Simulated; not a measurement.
# N3H8MnCl2, r2SCAN: a self-consistent calculation at fixed positions

Program: an electronic-structure code (development build), plane waves with its own PAW datasets. The cell is a crystal's, with a point defect. It was generated, and needn't be a real material.

## Input

Lengths are in Å, energies in eV and positions fractional. Keys for the starting density, mixing and convergence are left out.

```yaml
crystal:
  lattice:
    - [4.54505, 4.057138, 0.028611]
    - [4.560815, -4.075009, -0.030384]
    - [1.150523, -0.032704, -4.157675]
  atoms:
    - { symbol: "N", position: [0.153144, 0.746156, 0.403063] }
    - { symbol: "N", position: [0.735401, 0.156087, 0.408508] }
    - { symbol: "N", position: [0.85123, 0.25278, 0.600338] }
    - { symbol: H, position: [0.335986, 0.995617, 0.473052] }
    - { symbol: H, position: [0.015414, 0.670385, 0.517128] }
    - { symbol: H, position: [0.664159, 0.01596, 0.501871] }
    - { symbol: H, position: [0.990903, 0.32572, 0.479388] }
    - { symbol: Mn, position: [0.008125, 0.001518, 0.990017] }
    - { symbol: Cl, position: [0.28286, 0.293751, 0.001688] }
    - { symbol: Cl, position: [0.720559, 0.714096, 0.004887] }
    - { symbol: H, position: [0.36826, 0.721726, 0.705271] }
    - { symbol: H, position: [0.272019, 0.638086, 0.292568] }
    - { symbol: H, position: [0.634283, 0.264761, 0.308355] }
    - { symbol: H, position: [0.727395, 0.361411, 0.708953] }
kpoints:
  mp_grid: { grid: [3, 3, 4], shift: [0.5, 0.5, 0.0] }
magnetization:
  spin_polarized: false
scf:
  occupations: { method: cold, width: 0.0721 }
  lower_state_search: "off"
hamiltonian:
  pseudopotentials: { kind: paw }
  xc: r2scan
basis:
  ecutwfc: 500
```

## Result

- Free energy: -7349.5908 eV per cell, -524.9708 eV per atom (its zero depends on the PAW datasets)
- Energy extrapolated to zero smearing: -7349.5908 eV per cell
- Valence electrons: 52
- k-points at the start of the run: 19
- Spin: not polarised

Electrons near each atom are the smooth valence density's integral over a sphere (radii in Å: N 1.02, H 0.66, Mn 1.40, Cl 1.28). The spheres may overlap, only waves up to 11 Å⁻¹ are summed, and the values aren't ionic charges.

| Atom | Electrons |
|---|---|
| N 1 | 5.08 |
| N 2 | 5.60 |
| N 3 | 5.48 |
| H 4 | 0.41 |
| H 5 | 0.99 |
| H 6 | 1.02 |
| H 7 | 0.97 |
| Mn 8 | 13.83 |
| Cl 9 | 6.14 |
| Cl 10 | 6.17 |
| H 11 | 0.40 |
| H 12 | 0.91 |
| H 13 | 1.11 |
| H 14 | 0.89 |

Long-wave Fourier components of the smooth valence density, as its integral over the cell times exp(-iG·r), in electrons:

| h k l | d, Å | Re | Im |
|---|---|---|---|
| 1 0 0 | 5.965 | 15.4 | 3.67 |
| 0 1 0 | 5.964 | 12.4 | -3.74 |
| 1 1 0 | 4.388 | 14.0 | 2.21 |
| 0 0 1 | 4.157 | 8.29 | -1.79 |
| 1 -1 0 | 4.066 | 7.95 | 1.68 |
| 0 1 1 | 3.767 | 9.72 | 2.03 |
| 1 0 1 | 3.722 | 4.24 | -2.56 |
| 1 1 1 | 3.524 | 1.62 | -3.19 |
| 1 0 -1 | 3.166 | 7.50 | -4.11 |
| 0 1 -1 | 3.139 | 4.54 | 2.80 |
| 2 0 0 | 2.982 | -2.32 | -1.53 |
| 0 2 0 | 2.982 | -4.64 | -3.30 |
| 1 -1 -1 | 2.928 | 26.6 | -3.74 |
| 1 -1 1 | 2.886 | 23.6 | 0.58 |

This state isn't known to be the ground state.
